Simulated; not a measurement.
# I, PBE: a self-consistent calculation at fixed positions

Program: an electronic-structure code (development build), plane waves with its own PAW datasets. The cell is a known structure type with other elements put in, then strained and with its atoms displaced. It was generated, and needn't be a real material.

## Input

Lengths are in Å, energies in eV and positions fractional. Keys for the starting density, mixing and convergence are left out.

```yaml
crystal:
  lattice:
    - [-2.185238, 2.173745, 2.176749]
    - [2.186461, -2.193694, 2.197922]
    - [2.20705, 2.215507, -2.196698]
  atoms:
    - { symbol: I, position: [0.072193, 0.958718, 0.993042] }
kpoints:
  mp_grid: { grid: [6, 6, 6], shift: [0.5, 0.5, 0.5] }
magnetization:
  spin_polarized: false
scf:
  occupations: { method: fermi_dirac }
  lower_state_search: "off"
hamiltonian:
  pseudopotentials: { kind: paw }
  xc: pbe
basis:
  ecutwfc: 420
```

## Result

- Free energy: -7512.4092 eV per cell, -7512.4092 eV per atom (its zero depends on the PAW datasets)
- Energy extrapolated to zero smearing: -7512.3652 eV per cell
- Valence electrons: 17
- k-points at the start of the run: 108
- Spin: not polarised

Electrons near each atom are the smooth valence density's integral over a sphere (radii in Å: I 1.40). The spheres may overlap, only waves up to 11 Å⁻¹ are summed, and the values aren't ionic charges.

| Atom | Electrons |
|---|---|
| I 1 | 14.86 |

Long-wave Fourier components of the smooth valence density, as its integral over the cell times exp(-iG·r), in electrons:

| h k l | d, Å | Re | Im |
|---|---|---|---|
| 0 0 1 | 3.121 | 10.4 | 0.45 |
| 0 1 -1 | 3.113 | 10.1 | 2.21 |
| 0 1 0 | 3.101 | 9.98 | 2.65 |
| 1 0 -1 | 3.099 | 9.07 | -4.92 |
| 1 -1 0 | 3.090 | 7.79 | -6.74 |
| 1 0 0 | 3.084 | 9.25 | -4.51 |
| 1 -1 -1 | 2.197 | 5.29 | -5.00 |
| 1 -1 1 | 2.195 | 5.70 | -4.51 |
| 1 1 -1 | 2.187 | 7.03 | -1.71 |
| 0 1 -2 | 1.802 | 5.54 | 0.96 |
| 1 0 -2 | 1.800 | 4.81 | -2.89 |
| 1 1 -2 | 1.796 | 5.38 | -1.56 |
| 0 1 1 | 1.796 | 5.35 | 1.67 |
| 1 0 1 | 1.792 | 5.12 | -2.23 |

This state isn't known to be the ground state.
